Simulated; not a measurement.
# Cd2Yb4Se8, PBE: a self-consistent calculation at fixed positions

Program: an electronic-structure code (development build), plane waves with its own PAW datasets. The cell matches entry 1537158 of the Crystallography Open Database, at 0.972 times its volume per atom.

## Input

Lengths are in Å, energies in eV and positions fractional. Keys for the starting density, mixing and convergence are left out.

```yaml
crystal:
  lattice:
    - [0.0, 5.709287, 5.709287]
    - [5.709287, 0.0, 5.709287]
    - [5.709287, 5.709287, 0.0]
  atoms:
    - { symbol: Cd, position: [0.0, 0.0, 0.0] }
    - { symbol: Cd, position: [0.25, 0.25, 0.25] }
    - { symbol: Yb, position: [0.625, 0.625, 0.625] }
    - { symbol: Yb, position: [0.125, 0.625, 0.625] }
    - { symbol: Yb, position: [0.625, 0.625, 0.125] }
    - { symbol: Yb, position: [0.625, 0.125, 0.625] }
    - { symbol: Se, position: [0.378, 0.378, 0.378] }
    - { symbol: Se, position: [0.384, 0.872, 0.872] }
    - { symbol: Se, position: [0.378, 0.378, 0.866] }
    - { symbol: Se, position: [0.872, 0.384, 0.872] }
    - { symbol: Se, position: [0.866, 0.378, 0.378] }
    - { symbol: Se, position: [0.872, 0.872, 0.872] }
    - { symbol: Se, position: [0.378, 0.866, 0.378] }
    - { symbol: Se, position: [0.872, 0.872, 0.384] }
kpoints:
  mp_grid: { grid: [3, 3, 3], shift: [0.0, 0.0, 0.0] }
magnetization:
  spin_polarized: false
scf:
  occupations: { method: cold, width: 0.2003 }
  lower_state_search: "off"
hamiltonian:
  pseudopotentials: { kind: paw }
  xc: pbe
basis:
  ecutwfc: 420
```

## Result

- Free energy: -115457.8582 eV per cell, -8246.9899 eV per atom (its zero depends on the PAW datasets)
- Energy extrapolated to zero smearing: -115458.1716 eV per cell
- Valence electrons: 264
- k-points at the start of the run: 4
- Spin: not polarised

Electrons near each atom are the smooth valence density's integral over a sphere (radii in Å: Cd 1.40, Yb 1.40, Se 1.40). The spheres may overlap, only waves up to 11 Å⁻¹ are summed, and the values aren't ionic charges.

| Atom | Electrons |
|---|---|
| Cd 1 | 18.89 |
| Cd 2 | 18.89 |
| Yb 3 | 21.99 |
| Yb 4 | 21.99 |
| Yb 5 | 21.99 |
| Yb 6 | 21.99 |
| Se 7 | 15.12 |
| Se 8 | 15.12 |
| Se 9 | 15.12 |
| Se 10 | 15.12 |
| Se 11 | 15.12 |
| Se 12 | 15.12 |
| Se 13 | 15.12 |
| Se 14 | 15.12 |

Long-wave Fourier components of the smooth valence density, as its integral over the cell times exp(-iG·r), in electrons:

| h k l | d, Å | Re | Im |
|---|---|---|---|
| 0 0 1 | 6.593 | -14.9 | 14.9 |
| 0 1 0 | 6.593 | -14.9 | 14.9 |
| 1 0 0 | 6.593 | -14.9 | 14.9 |
| 1 1 1 | 6.593 | -14.9 | -14.9 |
| 0 1 -1 | 4.037 | 31.4 | 0.00 |
| 1 0 -1 | 4.037 | 31.4 | 0.00 |
| 1 1 2 | 4.037 | 31.4 | 0.00 |
| 1 2 1 | 4.037 | 31.4 | 0.00 |
| 1 -1 0 | 4.037 | 31.4 | 0.00 |
| 2 1 1 | 4.037 | 31.4 | 0.00 |
| 0 1 2 | 3.443 | 38.9 | 38.9 |
| 0 2 1 | 3.443 | 38.9 | 38.9 |
| 1 0 2 | 3.443 | 38.9 | 38.9 |
| 1 1 -1 | 3.443 | 38.9 | -38.9 |

This state isn't known to be the ground state.
